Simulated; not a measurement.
# In2Ni3Se2, r2SCAN with spin-orbit coupling: a self-consistent calculation at fixed positions

Program: an electronic-structure code (development build), plane waves with its own PAW datasets. The cell is a known structure type with other elements put in, at an estimated volume. It was generated, and needn't be a real material.

## Input

Lengths are in Å, energies in eV and positions fractional. Keys for the starting density, mixing and convergence are left out.

```yaml
crystal:
  lattice:
    - [0.0, -3.121246, 4.483185]
    - [2.64378, -1.659085, -4.483185]
    - [2.999858, 1.659085, 4.483185]
  atoms:
    - { symbol: In, position: [0.0, 0.0, 0.0] }
    - { symbol: Ni, position: [0.0, 0.5, 0.5] }
    - { symbol: Ni, position: [0.5, 0.0, 0.5] }
    - { symbol: Ni, position: [0.0, 0.0, 0.5] }
    - { symbol: Se, position: [0.721, 0.279, 0.837] }
    - { symbol: Se, position: [0.279, 0.721, 0.163] }
    - { symbol: In, position: [0.5, 0.5, 0.5] }
kpoints:
  mp_grid: { grid: [4, 4, 4], shift: [0.0, 0.0, 0.0] }
magnetization:
  noncollinear: true
  spin_orbit: true
scf:
  occupations: { method: gaussian, width: 0.1091 }
hamiltonian:
  pseudopotentials: { kind: paw_fr }
  xc: r2scan
basis:
  ecutwfc: 500
```

## Result

- Free energy: -39687.8809 eV per cell, -5669.6973 eV per atom (its zero depends on the PAW datasets)
- Energy extrapolated to zero smearing: -39687.8691 eV per cell
- Valence electrons: 112
- k-points at the start of the run: 13
- Spin: spinor wavefunctions, with every site's spin moment under 0.01 μB

Electrons near each atom are the smooth valence density's integral over a sphere (radii in Å: In 1.40, Ni 1.38, Se 1.40). The spheres may overlap, only waves up to 11 Å⁻¹ are summed, and the values aren't ionic charges.

| Atom | Electrons |
|---|---|
| In 1 | 11.34 |
| Ni 2 | 17.97 |
| Ni 3 | 17.97 |
| Ni 4 | 17.97 |
| Se 5 | 15.39 |
| Se 6 | 15.39 |
| In 7 | 11.41 |

Long-wave Fourier components of the smooth valence density, as its integral over the cell times exp(-iG·r), in electrons:

| h k l | d, Å | Re | Im |
|---|---|---|---|
| 0 0 1 | 4.680 | -33.8 | 0.00 |
| 1 -1 1 | 4.483 | 11.0 | 0.00 |
| 1 0 0 | 4.483 | 11.0 | 0.00 |
| 0 1 0 | 4.483 | 11.0 | 0.00 |
| 1 -1 0 | 3.923 | -20.3 | 0.00 |
| 1 0 1 | 3.923 | -20.3 | 0.00 |
| 0 1 -1 | 3.923 | -20.3 | 0.00 |
| 1 0 -1 | 2.819 | 16.5 | 0.00 |
| 1 -1 2 | 2.819 | 16.5 | 0.00 |
| 0 1 1 | 2.819 | 16.5 | 0.00 |
| 2 -1 1 | 2.731 | 21.2 | 0.00 |
| 1 -2 1 | 2.731 | 21.2 | 0.00 |
| 1 1 0 | 2.731 | 21.2 | 0.00 |
| 1 -1 -1 | 2.415 | -2.76 | 0.00 |

This state isn't known to be the ground state.
